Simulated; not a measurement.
# Mg2Cr4O8, PBE: a self-consistent calculation at fixed positions

Program: an electronic-structure code (development build), plane waves with its own PAW datasets. The cell is a slab in vacuum. It was generated, and needn't be a real material.

## Input

Lengths are in Å, energies in eV and positions fractional. Keys for the starting density, mixing and convergence are left out.

```yaml
crystal:
  lattice:
    - [5.759177, 0.0, 0.0]
    - [2.929155, 4.975339, 0.0]
    - [0.0, 0.0, 15.196923]
  atoms:
    - { symbol: Mg, position: [0.281242, 0.317945, 0.165563] }
    - { symbol: Mg, position: [0.963976, 0.971357, 0.095289] }
    - { symbol: Cr, position: [0.812705, 0.797067, 0.283175] }
    - { symbol: Cr, position: [0.634648, 0.623769, 0.113927] }
    - { symbol: Cr, position: [0.789257, 0.259924, 0.278276] }
    - { symbol: Cr, position: [0.317082, 0.773626, 0.281567] }
    - { symbol: O, position: [0.478499, 0.489644, 0.212297] }
    - { symbol: O, position: [0.978028, 0.969593, 0.215363] }
    - { symbol: O, position: [0.473743, 0.951268, 0.205637] }
    - { symbol: O, position: [0.32609, 0.814357, 0.056324] }
    - { symbol: O, position: [0.329512, 0.261706, 0.025854] }
    - { symbol: O, position: [0.761271, 0.78905, 0.054021] }
    - { symbol: O, position: [0.899167, 0.507623, 0.206298] }
    - { symbol: O, position: [0.780238, 0.340063, 0.035956] }
kpoints:
  mp_grid: { grid: [4, 4, 1], shift: [0.5, 0.0, 0.0] }
magnetization:
  spin_polarized: false
scf:
  occupations: { method: fermi_dirac }
  lower_state_search: "off"
hamiltonian:
  pseudopotentials: { kind: paw }
  xc: pbe
basis:
  ecutwfc: 420
```

## Result

- Free energy: -21888.7489 eV per cell, -1563.4821 eV per atom (its zero depends on the PAW datasets)
- Energy extrapolated to zero smearing: -21888.4462 eV per cell
- Valence electrons: 124
- k-points at the start of the run: 8
- Spin: not polarised

Electrons near each atom are the smooth valence density's integral over a sphere (radii in Å: Mg 1.40, Cr 1.40, O 0.95). The spheres may overlap, only waves up to 11 Å⁻¹ are summed, and the values aren't ionic charges.

| Atom | Electrons |
|---|---|
| Mg 1 | 9.63 |
| Mg 2 | 9.96 |
| Cr 3 | 13.60 |
| Cr 4 | 15.06 |
| Cr 5 | 14.05 |
| Cr 6 | 13.91 |
| O 7 | 5.83 |
| O 8 | 5.85 |
| O 9 | 5.68 |
| O 10 | 5.59 |
| O 11 | 5.24 |
| O 12 | 5.57 |
| O 13 | 5.76 |
| O 14 | 5.49 |

Long-wave Fourier components of the smooth valence density, as its integral over the cell times exp(-iG·r), in electrons:

| h k l | d, Å | Re | Im |
|---|---|---|---|
| 0 0 1 | 15.197 | 44.3 | -92.3 |
| 0 0 2 | 7.598 | -35.6 | -37.3 |
| 0 0 3 | 5.066 | 2.55 | 11.9 |
| 1 1 0 | 5.006 | 11.0 | -11.7 |
| 0 1 0 | 4.975 | 0.77 | 15.9 |
| 1 0 0 | 4.963 | -3.36 | 17.3 |
| 1 1 1 | 4.755 | -9.66 | -17.6 |
| 1 1 -1 | 4.755 | 5.38 | 3.46 |
| 0 1 1 | 4.728 | 12.1 | 0.62 |
| 0 1 -1 | 4.728 | -16.5 | 2.19 |
| 1 0 1 | 4.718 | 9.28 | 4.51 |
| 1 0 -1 | 4.718 | -17.9 | 2.18 |
| 1 1 2 | 4.180 | -15.3 | 3.46 |
| 1 1 -2 | 4.180 | -1.30 | -5.05 |

This state isn't known to be the ground state.
